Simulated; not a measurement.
# Hg2Se4Ni, PBE +U: a self-consistent calculation at fixed positions

Program: an electronic-structure code (development build), plane waves with its own PAW datasets. The cell is a known structure type with other elements put in, at an estimated volume. It was generated, and needn't be a real material.

## Input

Lengths are in Å, energies in eV and positions fractional. Keys for the starting density, mixing and convergence are left out.

```yaml
crystal:
  lattice:
    - [0.0, 5.612514, 0.0]
    - [5.612514, 0.0, 0.0]
    - [2.806257, 2.806257, -5.613971]
  atoms:
    - { symbol: Hg, position: [0.5, 0.5, 0.0] }
    - { symbol: Hg, position: [0.25, 0.75, 0.5] }
    - { symbol: Se, position: [0.876, 0.3123, 0.7792] }
    - { symbol: Se, position: [0.6877, 0.6552, 0.2208] }
    - { symbol: Se, position: [0.3448, 0.9085, 0.7792] }
    - { symbol: Se, position: [0.0915, 0.124, 0.2208] }
    - { symbol: Ni, position: [0.75, 0.25, 0.5], spin: 2.0 }
kpoints:
  mp_grid: { grid: [4, 4, 3], shift: [0.5, 0.5, 0.0] }
magnetization:
  spin_polarized: true
scf:
  occupations: { method: fermi_dirac }
hamiltonian:
  pseudopotentials: { kind: paw }
  xc: pbe
  hubbard:
    projectors: all-electron-ortho-atomic
    sites: [{ species: Ni, l: d, u_eff: 5.64 }]
    double_counting: amf
basis:
  ecutwfc: 420
```

## Result

- Free energy: -55343.8550 eV per cell, -7906.2650 eV per atom (its zero depends on the PAW datasets)
- Energy extrapolated to zero smearing: -55343.7680 eV per cell
- Valence electrons: 122
- k-points at the start of the run: 24
- Spin: collinear
- Total spin moment of the cell: about 0.0 μB

Electrons near each atom are the smooth valence density's integral over a sphere (radii in Å: Hg 1.40, Se 1.40, Ni 1.38). The spheres may overlap, only waves up to 11 Å⁻¹ are summed, and the values aren't ionic charges. The spin moments are the program's own, from other spheres that don't overlap.

| Atom | Electrons | Spin moment, μB |
|---|---|---|
| Hg 1 | 18.72 | 0.00 |
| Hg 2 | 18.62 | 0.00 |
| Se 3 | 14.95 | -0.02 |
| Se 4 | 14.95 | 0.01 |
| Se 5 | 14.94 | 0.00 |
| Se 6 | 14.95 | 0.02 |
| Ni 7 | 17.21 | 0.00 |

Eigenvalues of the Hubbard occupation matrices (spin up; spin down):

- Ni 7 3d: 0.18 0.98 0.99 0.99 0.99; 0.18 0.98 0.98 0.99 0.99

Long-wave Fourier components of the smooth valence density, as its integral over the cell times exp(-iG·r), in electrons:

| h k l | d, Å | Re | Im |
|---|---|---|---|
| 0 0 1 | 5.614 | -5.99 | 0.00 |
| 0 1 0 | 5.020 | -8.26 | -2.82 |
| 0 1 1 | 5.020 | -8.21 | 2.81 |
| 1 0 0 | 5.020 | -8.24 | 2.82 |
| 1 0 1 | 5.020 | -8.23 | -2.82 |
| 1 1 1 | 3.969 | -13.5 | 0.02 |
| 1 -1 0 | 3.969 | -13.4 | -0.03 |
| 1 1 0 | 3.241 | 40.6 | -42.5 |
| 1 1 2 | 3.241 | 40.6 | 42.5 |
| 1 -1 1 | 3.241 | 40.6 | -42.5 |
| 1 -1 -1 | 3.241 | 40.6 | 42.6 |
| 0 1 2 | 3.114 | -17.1 | 3.10 |
| 0 1 -1 | 3.114 | -17.1 | -3.07 |
| 1 0 2 | 3.114 | -17.1 | -3.06 |

This state isn't known to be the ground state.
